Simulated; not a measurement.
# KC3Ru, PBE with spin-orbit coupling: a self-consistent calculation at fixed positions

Program: an electronic-structure code (development build), plane waves with its own PAW datasets. The cell is a known structure type with other elements put in, at an estimated volume. It was generated, and needn't be a real material.

## Input

Lengths are in Å, energies in eV and positions fractional. Keys for the starting density, mixing and convergence are left out.

```yaml
crystal:
  lattice:
    - [3.8836979, 0.0, 0.0]
    - [0.0, 3.8836979, 0.0]
    - [0.0, 0.0, 3.8836979]
  atoms:
    - { symbol: K, position: [0.0, 0.0, 0.0] }
    - { symbol: C, position: [0.0, 0.5, 0.5] }
    - { symbol: C, position: [0.5, 0.0, 0.5] }
    - { symbol: C, position: [0.5, 0.5, 0.0] }
    - { symbol: Ru, position: [0.5, 0.5, 0.5], spin: 2, spin_axis: [0.0, 0.0, 1.0] }
kpoints:
  mp_grid: { grid: [5, 5, 5], shift: [0.0, 0.0, 0.0] }
magnetization:
  noncollinear: true
  spin_orbit: true
scf:
  occupations: { method: fermi_dirac }
hamiltonian:
  pseudopotentials: { kind: paw_fr }
  xc: pbe
basis:
  ecutwfc: 420
```

## Result

- Free energy: -8161.5422 eV per cell, -1632.3084 eV per atom (its zero depends on the PAW datasets)
- Energy extrapolated to zero smearing: -8161.4714 eV per cell
- Valence electrons: 37
- k-points at the start of the run: 18
- Spin: spinor wavefunctions, with every site's spin moment under 0.01 μB

Electrons near each atom are the smooth valence density's integral over a sphere (radii in Å: K 1.40, C 1.06, Ru 1.40). The spheres may overlap, only waves up to 11 Å⁻¹ are summed, and the values aren't ionic charges.

| Atom | Electrons |
|---|---|
| K 1 | 8.09 |
| C 2 | 3.72 |
| C 3 | 3.72 |
| C 4 | 3.72 |
| Ru 5 | 16.51 |

Long-wave Fourier components of the smooth valence density, as its integral over the cell times exp(-iG·r), in electrons:

| h k l | d, Å | Re | Im |
|---|---|---|---|
| 0 0 1 | 3.884 | -8.23 | 0.00 |
| 0 1 0 | 3.884 | -8.23 | 0.00 |
| 1 0 0 | 3.884 | -8.23 | 0.00 |
| 0 1 1 | 2.746 | 11.3 | 0.00 |
| 0 1 -1 | 2.746 | 11.3 | 0.00 |
| 1 0 1 | 2.746 | 11.3 | 0.00 |
| 1 0 -1 | 2.746 | 11.3 | 0.00 |
| 1 1 0 | 2.746 | 11.3 | 0.00 |
| 1 -1 0 | 2.746 | 11.3 | 0.00 |
| 1 1 1 | 2.242 | 1.24 | 0.00 |
| 1 1 -1 | 2.242 | 1.24 | 0.00 |
| 1 -1 1 | 2.242 | 1.24 | 0.00 |
| 1 -1 -1 | 2.242 | 1.24 | 0.00 |
| 0 0 2 | 1.942 | 11.3 | 0.00 |

This state isn't known to be the ground state.
